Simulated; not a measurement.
# NdMg, PBE: a self-consistent calculation at fixed positions

Program: an electronic-structure code (development build), plane waves with its own PAW datasets. The cell matches entry 1523861 of the Crystallography Open Database, at 1.011 times its volume per atom.

## Input

Lengths are in Å, energies in eV and positions fractional. Keys for the starting density, mixing and convergence are left out.

```yaml
crystal:
  lattice:
    - [3.89573075, 0.0, 0.0]
    - [0.0, 3.89573075, 0.0]
    - [0.0, 0.0, 3.89573075]
  atoms:
    - { symbol: Nd, position: [0.5, 0.5, 0.5] }
    - { symbol: Mg, position: [0.0, 0.0, 0.0] }
kpoints:
  mp_grid: { grid: [5, 5, 5], shift: [0.5, 0.5, 0.5] }
magnetization:
  spin_polarized: false
scf:
  occupations: { method: fermi_dirac }
  lower_state_search: "off"
hamiltonian:
  pseudopotentials: { kind: paw }
  xc: pbe
basis:
  ecutwfc: 420
```

## Result

- Free energy: -9253.2255 eV per cell, -4626.6127 eV per atom (its zero depends on the PAW datasets)
- Energy extrapolated to zero smearing: -9252.8946 eV per cell
- Valence electrons: 24
- k-points at the start of the run: 10
- Spin: not polarised

Electrons near each atom are the smooth valence density's integral over a sphere (radii in Å: Nd 1.40, Mg 1.40). The spheres may overlap, only waves up to 11 Å⁻¹ are summed, and the values aren't ionic charges.

| Atom | Electrons |
|---|---|
| Nd 1 | 11.50 |
| Mg 2 | 8.94 |

Long-wave Fourier components of the smooth valence density, as its integral over the cell times exp(-iG·r), in electrons:

| h k l | d, Å | Re | Im |
|---|---|---|---|
| 0 0 1 | 3.896 | -0.63 | 0.00 |
| 0 1 0 | 3.896 | -0.63 | 0.00 |
| 1 0 0 | 3.896 | -0.63 | 0.00 |
| 0 1 1 | 2.755 | 12.6 | 0.00 |
| 0 1 -1 | 2.755 | 12.6 | 0.00 |
| 1 0 1 | 2.755 | 12.6 | 0.00 |
| 1 0 -1 | 2.755 | 12.6 | 0.00 |
| 1 1 0 | 2.755 | 12.6 | 0.00 |
| 1 -1 0 | 2.755 | 12.6 | 0.00 |
| 1 1 1 | 2.249 | 1.86 | 0.00 |
| 1 1 -1 | 2.249 | 1.86 | 0.00 |
| 1 -1 1 | 2.249 | 1.86 | 0.00 |
| 1 -1 -1 | 2.249 | 1.86 | 0.00 |
| 0 0 2 | 1.948 | 8.70 | 0.00 |

This state isn't known to be the ground state.
